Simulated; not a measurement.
# Ga2As4Cd2, r2SCAN: a self-consistent calculation at fixed positions

Program: an electronic-structure code (development build), plane waves with its own PAW datasets. The cell is a known structure type with other elements put in, at an estimated volume. It was generated, and needn't be a real material.

## Input

Lengths are in Å, energies in eV and positions fractional. Keys for the starting density, mixing and convergence are left out.

```yaml
crystal:
  lattice:
    - [0.0, 5.830623, 0.0]
    - [5.830623, 0.0, 0.0]
    - [2.915311, 2.915311, -5.830623]
  atoms:
    - { symbol: Ga, position: [0.5, 0.5, 0.0] }
    - { symbol: Ga, position: [0.25, 0.75, 0.5] }
    - { symbol: As, position: [0.375, 0.362, 0.75] }
    - { symbol: As, position: [0.638, 0.125, 0.25] }
    - { symbol: As, position: [0.875, 0.888, 0.75] }
    - { symbol: As, position: [0.112, 0.625, 0.25] }
    - { symbol: Cd, position: [0.0, 0.0, 0.0] }
    - { symbol: Cd, position: [0.75, 0.25, 0.5] }
kpoints:
  mp_grid: { grid: [4, 4, 3], shift: [0.0, 0.0, 0.5] }
magnetization:
  spin_polarized: false
scf:
  occupations: { method: fermi_dirac }
  lower_state_search: "off"
hamiltonian:
  pseudopotentials: { kind: paw }
  xc: r2scan
basis:
  ecutwfc: 500
```

## Result

- Free energy: -43575.5600 eV per cell, -5446.9450 eV per atom (its zero depends on the PAW datasets)
- Energy extrapolated to zero smearing: -43575.4951 eV per cell
- Valence electrons: 126
- k-points at the start of the run: 17
- Spin: not polarised

Electrons near each atom are the smooth valence density's integral over a sphere (radii in Å: Ga 1.40, As 1.40, Cd 1.40). The spheres may overlap, only waves up to 11 Å⁻¹ are summed, and the values aren't ionic charges.

| Atom | Electrons |
|---|---|
| Ga 1 | 11.97 |
| Ga 2 | 11.97 |
| As 3 | 14.20 |
| As 4 | 14.20 |
| As 5 | 14.20 |
| As 6 | 14.20 |
| Cd 7 | 19.07 |
| Cd 8 | 19.07 |

Long-wave Fourier components of the smooth valence density, as its integral over the cell times exp(-iG·r), in electrons:

| h k l | d, Å | Re | Im |
|---|---|---|---|
| 0 1 0 | 5.215 | 7.48 | -7.48 |
| 0 1 1 | 5.215 | 7.48 | 7.48 |
| 1 0 0 | 5.215 | 7.48 | 7.48 |
| 1 0 1 | 5.215 | 7.48 | -7.48 |
| 1 -1 1 | 3.366 | 48.0 | 43.1 |
| 1 -1 -1 | 3.366 | 48.0 | -43.1 |
| 1 1 0 | 3.366 | 48.0 | 43.1 |
| 1 1 2 | 3.366 | 48.0 | -43.1 |
| 0 1 2 | 3.234 | 3.50 | -3.50 |
| 0 1 -1 | 3.234 | 3.50 | 3.50 |
| 1 0 2 | 3.234 | 3.50 | 3.50 |
| 1 0 -1 | 3.234 | 3.50 | -3.50 |
| 0 0 2 | 2.915 | 4.72 | 0.00 |
| 0 2 1 | 2.915 | 5.00 | 0.00 |

This state isn't known to be the ground state.
